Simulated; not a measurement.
# GeSrP2O8, r2SCAN: a self-consistent calculation at fixed positions

Program: an electronic-structure code (development build), plane waves with its own PAW datasets. The cell matches entry 1563127 of the Crystallography Open Database, at 1.032 times its volume per atom.

## Input

Lengths are in Å, energies in eV and positions fractional. Keys for the starting density, mixing and convergence are left out.

```yaml
crystal:
  lattice:
    - [3.976285, 2.562972, 0.0]
    - [3.976285, -2.562972, 0.0]
    - [0.526874, 0.0, -7.415561]
  atoms:
    - { symbol: Ge, position: [0.0, 0.0, 0.0] }
    - { symbol: Sr, position: [0.0, 0.0, 0.5] }
    - { symbol: P, position: [0.3665, 0.3665, 0.794] }
    - { symbol: P, position: [0.6335, 0.6335, 0.206] }
    - { symbol: O, position: [0.232, 0.232, 0.9533] }
    - { symbol: O, position: [0.768, 0.768, 0.0467] }
    - { symbol: O, position: [0.3095, 0.3095, 0.6023] }
    - { symbol: O, position: [0.6905, 0.6905, 0.3977] }
    - { symbol: O, position: [0.7283, 0.2341, 0.8132] }
    - { symbol: O, position: [0.7659, 0.2717, 0.1868] }
    - { symbol: O, position: [0.2717, 0.7659, 0.1868] }
    - { symbol: O, position: [0.2341, 0.7283, 0.8132] }
kpoints:
  mp_grid: { grid: [4, 4, 3], shift: [0.0, 0.0, 0.0] }
magnetization:
  spin_polarized: false
scf:
  occupations: { method: gaussian, width: 0.1108 }
  lower_state_search: "off"
hamiltonian:
  pseudopotentials: { kind: paw }
  xc: r2scan
basis:
  ecutwfc: 500
```

## Result

- Free energy: -13934.7070 eV per cell, -1161.2256 eV per atom (its zero depends on the PAW datasets)
- Energy extrapolated to zero smearing: -13934.7070 eV per cell
- Valence electrons: 82
- k-points at the start of the run: 17
- Spin: not polarised

Electrons near each atom are the smooth valence density's integral over a sphere (radii in Å: Ge 1.40, Sr 1.40, P 1.39, O 0.95). The spheres may overlap, only waves up to 11 Å⁻¹ are summed, and the values aren't ionic charges.

| Atom | Electrons |
|---|---|
| Ge 1 | 14.28 |
| Sr 2 | 7.95 |
| P 3 | 9.47 |
| P 4 | 9.47 |
| O 5 | 5.98 |
| O 6 | 5.98 |
| O 7 | 5.90 |
| O 8 | 5.90 |
| O 9 | 5.95 |
| O 10 | 5.95 |
| O 11 | 5.95 |
| O 12 | 5.95 |

Long-wave Fourier components of the smooth valence density, as the integral over the cell of the density times exp(-iG·r), in electrons:

| h k l | d, Å | Re | Im |
|---|---|---|---|
| 0 0 1 | 7.416 | 17.2 | 0.00 |
| 0 1 0 | 4.305 | 10.8 | 0.00 |
| 1 0 0 | 4.305 | 10.8 | 0.00 |
| 1 1 0 | 3.966 | 18.5 | 0.00 |
| 0 1 1 | 3.787 | 19.7 | 0.00 |
| 1 0 1 | 3.787 | 19.7 | 0.00 |
| 0 0 2 | 3.708 | 9.53 | 0.00 |
| 0 1 -1 | 3.663 | -3.81 | 0.00 |
| 1 0 -1 | 3.663 | -3.81 | 0.00 |
| 1 1 1 | 3.605 | -3.06 | 0.00 |
| 1 1 -1 | 3.399 | 19.6 | 0.00 |
| 0 1 2 | 2.865 | 13.1 | 0.00 |
| 1 0 2 | 2.865 | 13.1 | 0.00 |
| 1 1 2 | 2.810 | -4.50 | 0.00 |

This state isn't known to be the ground state.
